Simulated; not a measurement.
# Bi6Te2Ca2, HSE06: a self-consistent calculation at fixed positions

Program: an electronic-structure code (development build), plane waves with its own PAW datasets. The cell is a known structure type with other elements put in, then strained and with its atoms displaced. It was generated, and needn't be a real material.

## Input

Lengths are in Å, energies in eV and positions fractional. Keys for the starting density, mixing and convergence are left out.

```yaml
crystal:
  lattice:
    - [4.186904, -0.000623, 0.025481]
    - [2.094429, -6.593836, -0.007174]
    - [-0.059089, -0.029475, -9.762213]
  atoms:
    - { symbol: Bi, position: [0.57092, 0.738594, 0.96988] }
    - { symbol: Bi, position: [0.346912, 0.253513, 0.435951] }
    - { symbol: Bi, position: [0.40295, 0.230642, 0.030362] }
    - { symbol: Bi, position: [0.591309, 0.754974, 0.558944] }
    - { symbol: Bi, position: [0.916277, 0.147909, 0.719627] }
    - { symbol: Bi, position: [0.054273, 0.806762, 0.232143] }
    - { symbol: Te, position: [0.995454, 0.993712, 0.003823] }
    - { symbol: Te, position: [0.938132, 0.001027, 0.516648] }
    - { symbol: Ca, position: [0.268836, 0.49057, 0.733629] }
    - { symbol: Ca, position: [0.742904, 0.510755, 0.251474] }
kpoints:
  mp_grid: { grid: [3, 2, 1], shift: [0, 0, 0] }
magnetization:
  spin_polarized: false
scf:
  occupations: { method: cold, width: 0.0225 }
hamiltonian:
  pseudopotentials: { kind: paw }
  xc: hse06
basis:
  ecutwfc: 420
```

## Result

The hybrid ran on the mesh above. Its free energy and density were then corrected to a 5×3×2 mesh, by adding the change that a PBE run showed between the two meshes.

- Free energy: -91994.2049 eV per cell, -9199.4205 eV per atom (its zero depends on the PAW datasets)
- Valence electrons: 142
- k-points at the start of the run: 4
- Spin: not polarised

Electrons near each atom are the smooth valence density's integral over a sphere (radii in Å: Bi 1.40, Te 1.40, Ca 1.40). The spheres may overlap, only waves up to 11 Å⁻¹ are summed, and the values aren't ionic charges.

| Atom | Electrons |
|---|---|
| Bi 1 | 13.07 |
| Bi 2 | 13.03 |
| Bi 3 | 13.10 |
| Bi 4 | 13.10 |
| Bi 5 | 13.39 |
| Bi 6 | 13.12 |
| Te 7 | 14.64 |
| Te 8 | 14.81 |
| Ca 9 | 8.47 |
| Ca 10 | 8.58 |

Long-wave Fourier components of the smooth valence density, as its integral over the cell times exp(-iG·r), in electrons:

| h k l | d, Å | Re | Im |
|---|---|---|---|
| 0 0 1 | 9.761 | -0.54 | 0.53 |
| 0 1 0 | 6.593 | 23.9 | 2.32 |
| 0 1 1 | 5.479 | 8.79 | 7.50 |
| 0 1 -1 | 5.449 | -7.67 | -0.16 |
| 0 0 2 | 4.881 | 25.7 | -11.0 |
| 1 1 0 | 3.991 | 13.6 | 4.52 |
| 1 0 0 | 3.990 | 7.23 | 2.14 |
| 0 1 2 | 3.934 | 33.0 | -6.61 |
| 0 1 -2 | 3.912 | 21.5 | 4.78 |
| 1 0 -1 | 3.711 | -1.03 | -2.04 |
| 1 1 -1 | 3.707 | -3.54 | -7.45 |
| 1 1 1 | 3.682 | 8.06 | 3.58 |
| 1 0 1 | 3.676 | -5.53 | -4.86 |
| 0 2 0 | 3.297 | -11.5 | -4.51 |

This state isn't known to be the ground state.
